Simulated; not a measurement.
# Mg4B8, a composed functional: a self-consistent calculation at fixed positions

Program: an electronic-structure code (development build), plane waves with its own PAW datasets. The cell is a slab in vacuum. It was generated, and needn't be a real material.

## Input

Lengths are in Å, energies in eV and positions fractional. Keys for the starting density, mixing and convergence are left out.

```yaml
crystal:
  lattice:
    - [3.636582, 0.0, 0.0]
    - [-0.001474, -3.174272, 0.0]
    - [0.0, 0.0, 23.02896]
  atoms:
    - { symbol: Mg, position: [0.057644, 0.646016, 0.103987] }
    - { symbol: Mg, position: [0.987907, 0.088906, 0.219587] }
    - { symbol: Mg, position: [0.09358, 0.65178, 0.346253] }
    - { symbol: Mg, position: [0.019505, 0.091252, 0.460539] }
    - { symbol: B, position: [0.518753, 0.631383, 0.012357] }
    - { symbol: B, position: [0.507226, 0.113114, 0.137578] }
    - { symbol: B, position: [0.519956, 0.63071, 0.262545] }
    - { symbol: B, position: [0.490654, 0.070598, 0.38074] }
    - { symbol: B, position: [0.4976, 0.098497, 0.063441] }
    - { symbol: B, position: [0.552873, 0.567246, 0.183048] }
    - { symbol: B, position: [0.53715, 0.046229, 0.296584] }
    - { symbol: B, position: [0.497847, 0.572111, 0.420051] }
kpoints:
  mp_grid: { grid: [5, 6, 1], shift: [0.5, 0.5, 0.0] }
magnetization:
  spin_polarized: false
scf:
  occupations: { method: fermi_dirac }
  lower_state_search: "off"
hamiltonian:
  pseudopotentials: { kind: paw }
  xc: { exchange: r2scan, correlation: pbesol }
basis:
  ecutwfc: 500
```

## Result

- Free energy: -8966.1881 eV per cell, -747.1823 eV per atom (its zero depends on the PAW datasets)
- Energy extrapolated to zero smearing: -8966.1111 eV per cell
- Valence electrons: 64
- k-points at the start of the run: 15
- Spin: not polarised

Electrons near each atom are the smooth valence density's integral over a sphere (radii in Å: Mg 1.40, B 1.15). The spheres may overlap, only waves up to 11 Å⁻¹ are summed, and the values aren't ionic charges.

| Atom | Electrons |
|---|---|
| Mg 1 | 9.11 |
| Mg 2 | 9.12 |
| Mg 3 | 9.27 |
| Mg 4 | 8.86 |
| B 5 | 2.26 |
| B 6 | 3.08 |
| B 7 | 3.23 |
| B 8 | 3.05 |
| B 9 | 2.88 |
| B 10 | 2.97 |
| B 11 | 3.16 |
| B 12 | 2.86 |

Long-wave Fourier components of the smooth valence density, as its integral over the cell times exp(-iG·r), in electrons:

| h k l | d, Å | Re | Im |
|---|---|---|---|
| 0 0 1 | 23.029 | -2.51 | -41.9 |
| 0 0 2 | 11.514 | -2.39 | 0.65 |
| 0 0 3 | 7.676 | -3.43 | -13.5 |
| 0 0 4 | 5.757 | -3.69 | 2.91 |
| 0 0 5 | 4.606 | -2.44 | -5.37 |
| 0 0 6 | 3.838 | -2.36 | 2.23 |
| 1 0 0 | 3.637 | 14.3 | -6.00 |
| 1 0 1 | 3.592 | -8.95 | -7.69 |
| 1 0 -1 | 3.592 | -1.58 | 11.2 |
| 1 0 2 | 3.468 | 2.28 | -1.54 |
| 1 0 -2 | 3.468 | -2.53 | -1.22 |
| 0 0 7 | 3.290 | -9.46 | -1.60 |
| 1 0 3 | 3.286 | -12.9 | -6.89 |
| 1 0 -3 | 3.286 | -2.34 | 1.33 |

This state isn't known to be the ground state.
